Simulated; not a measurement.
# S6Ba2Ag2Er2, LDA: a self-consistent calculation at fixed positions

Program: an electronic-structure code (development build), plane waves with its own PAW datasets. The cell is strained, with displaced atoms. It was generated, and needn't be a real material.

## Input

Lengths are in Å, energies in eV and positions fractional. Keys for the starting density, mixing and convergence are left out.

```yaml
crystal:
  lattice:
    - [-0.003197, 4.105756, 0.000842]
    - [8.865706, -2.059784, -0.009412]
    - [1.999558, -0.003289, -8.503012]
  atoms:
    - { symbol: S, position: [0.473858, 0.982473, 0.524499] }
    - { symbol: S, position: [0.638898, 0.331447, 0.736318] }
    - { symbol: S, position: [0.360093, 0.661222, 0.270985] }
    - { symbol: S, position: [0.064036, 0.020382, 0.98016] }
    - { symbol: S, position: [0.295739, 0.665786, 0.849613] }
    - { symbol: S, position: [0.709281, 0.362521, 0.120469] }
    - { symbol: Ba, position: [0.174911, 0.237852, 0.430907] }
    - { symbol: Ba, position: [0.85542, 0.706017, 0.552844] }
    - { symbol: Ag, position: [0.555787, 0.026193, 0.76895] }
    - { symbol: Ag, position: [0.49196, 0.005933, 0.202102] }
    - { symbol: Er, position: [0.167271, 0.313527, 0.876008] }
    - { symbol: Er, position: [0.767542, 0.66625, 0.0566] }
kpoints:
  mp_grid: { grid: [5, 2, 2], shift: [0.5, 0.0, 0.5] }
magnetization:
  spin_polarized: false
scf:
  occupations: { method: fermi_dirac, width: 0.0212 }
  lower_state_search: "off"
hamiltonian:
  pseudopotentials: { kind: paw }
  xc: lda
basis:
  ecutwfc: 420
```

## Result

- Free energy: -55431.1337 eV per cell, -4619.2611 eV per atom (its zero depends on the PAW datasets)
- Energy extrapolated to zero smearing: -55431.0734 eV per cell
- Valence electrons: 138
- k-points at the start of the run: 10
- Spin: not polarised

Electrons near each atom are the smooth valence density's integral over a sphere (radii in Å: S 1.32, Ba 1.40, Ag 1.40, Er 1.40). The spheres may overlap, only waves up to 11 Å⁻¹ are summed, and the values aren't ionic charges.

| Atom | Electrons |
|---|---|
| S 1 | 5.44 |
| S 2 | 5.57 |
| S 3 | 5.28 |
| S 4 | 5.26 |
| S 5 | 5.27 |
| S 6 | 5.21 |
| Ba 7 | 7.35 |
| Ba 8 | 7.34 |
| Ag 9 | 18.09 |
| Ag 10 | 17.85 |
| Er 11 | 20.29 |
| Er 12 | 20.02 |

Long-wave Fourier components of the smooth valence density, as the integral over the cell of the density times exp(-iG·r), in electrons:

| h k l | d, Å | Re | Im |
|---|---|---|---|
| 0 1 0 | 8.627 | 14.6 | -4.70 |
| 0 0 1 | 8.501 | 31.7 | 9.35 |
| 0 1 1 | 6.900 | 8.17 | 0.18 |
| 0 1 -1 | 5.460 | -26.5 | 1.34 |
| 0 2 0 | 4.313 | 0.04 | -12.5 |
| 0 2 1 | 4.262 | -13.4 | -8.96 |
| 0 0 2 | 4.250 | -7.43 | 1.74 |
| 0 1 2 | 4.216 | 3.39 | 8.77 |
| 1 -1 0 | 3.995 | -5.34 | 1.11 |
| 1 0 0 | 3.993 | -20.4 | 3.79 |
| 1 -1 -1 | 3.693 | 22.6 | 0.22 |
| 1 0 1 | 3.690 | 9.89 | 10.7 |
| 1 -1 1 | 3.544 | -0.43 | 0.89 |
| 1 0 -1 | 3.543 | -4.12 | 0.45 |

This state isn't known to be the ground state. Spin polarisation was switched off, and a magnetic state may lie much lower.
